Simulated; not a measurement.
# Se4Pr2Rb2, PBE +U: a self-consistent calculation at fixed positions

Program: an electronic-structure code (development build), plane waves with its own PAW datasets. The cell matches entry 4318771 of the Crystallography Open Database, at 1.013 times its volume per atom.

## Input

Lengths are in Å, energies in eV and positions fractional. Keys for the starting density, mixing and convergence are left out.

```yaml
crystal:
  lattice:
    - [0.0, 2.5235463, 15.8370642]
    - [4.37090921, 0.0, 0.0]
    - [0.0, -2.5235463, 7.9185321]
  atoms:
    - { symbol: Se, position: [0.23421, 0.0, 0.23421] }
    - { symbol: Se, position: [0.73421, 0.5, 0.23421] }
    - { symbol: Se, position: [0.26579, 0.5, 0.76579] }
    - { symbol: Se, position: [0.76579, 0.0, 0.76579] }
    - { symbol: Pr, position: [0.0, 0.5, 0.5], spin: 2.0 }
    - { symbol: Pr, position: [0.5, 0.0, 0.5], spin: 2.0 }
    - { symbol: Rb, position: [0.0, 0.0, 0.0] }
    - { symbol: Rb, position: [0.5, 0.5, 0.0] }
kpoints:
  mp_grid: { grid: [3, 4, 5], shift: [0.5, 0.0, 0.5] }
magnetization:
  spin_polarized: true
scf:
  occupations: { method: fermi_dirac }
hamiltonian:
  pseudopotentials: { kind: paw }
  xc: pbe
  hubbard:
    projectors: all-electron-ortho-atomic
    sites: [{ species: Pr, l: f, u_eff: 5.78 }]
basis:
  ecutwfc: 420
```

## Result

- Free energy: -42292.7560 eV per cell, -5286.5945 eV per atom (its zero depends on the PAW datasets)
- Energy extrapolated to zero smearing: -42292.7560 eV per cell
- Valence electrons: 108
- k-points at the start of the run: 31 (the crystal's symmetry wasn't imposed)
- Spin: collinear
- Total spin moment of the cell: about 4.0 μB

Electrons near each atom are the smooth valence density's integral over a sphere (radii in Å: Se 1.40, Pr 1.40, Rb 1.40). The spheres may overlap, only waves up to 11 Å⁻¹ are summed, and the values aren't ionic charges. The spin moments are the program's own, from other spheres that don't overlap.

| Atom | Electrons | Spin moment, μB |
|---|---|---|
| Se 1 | 15.10 | -0.02 |
| Se 2 | 15.10 | -0.02 |
| Se 3 | 15.10 | -0.02 |
| Se 4 | 15.10 | -0.02 |
| Pr 5 | 10.29 | 1.99 |
| Pr 6 | 10.29 | 1.99 |
| Rb 7 | 7.49 | 0.00 |
| Rb 8 | 7.49 | 0.00 |

Long-wave Fourier components of the smooth valence density, as its integral over the cell times exp(-iG·r), in electrons:

| h k l | d, Å | Re | Im |
|---|---|---|---|
| 2 0 1 | 7.918 | -24.5 | 0.00 |
| 4 0 2 | 3.959 | -16.1 | 0.00 |
| 0 0 1 | 3.738 | 1.21 | 0.00 |
| 1 1 0 | 3.738 | 1.21 | 0.00 |
| 1 -1 0 | 3.738 | 1.21 | 0.00 |
| 2 0 0 | 3.607 | -23.8 | 0.00 |
| 1 1 1 | 3.607 | -23.8 | 0.00 |
| 1 -1 1 | 3.607 | -23.8 | 0.00 |
| 2 0 2 | 3.192 | 63.1 | 0.00 |
| 3 1 1 | 3.192 | 63.2 | 0.00 |
| 3 -1 1 | 3.192 | 63.2 | 0.00 |
| 4 0 1 | 2.961 | 17.9 | 0.00 |
| 3 1 2 | 2.961 | 17.9 | 0.00 |
| 3 -1 2 | 2.961 | 17.9 | 0.00 |

This state isn't known to be the ground state. An open f shell has many self-consistent states, and a run often ends in a higher one.
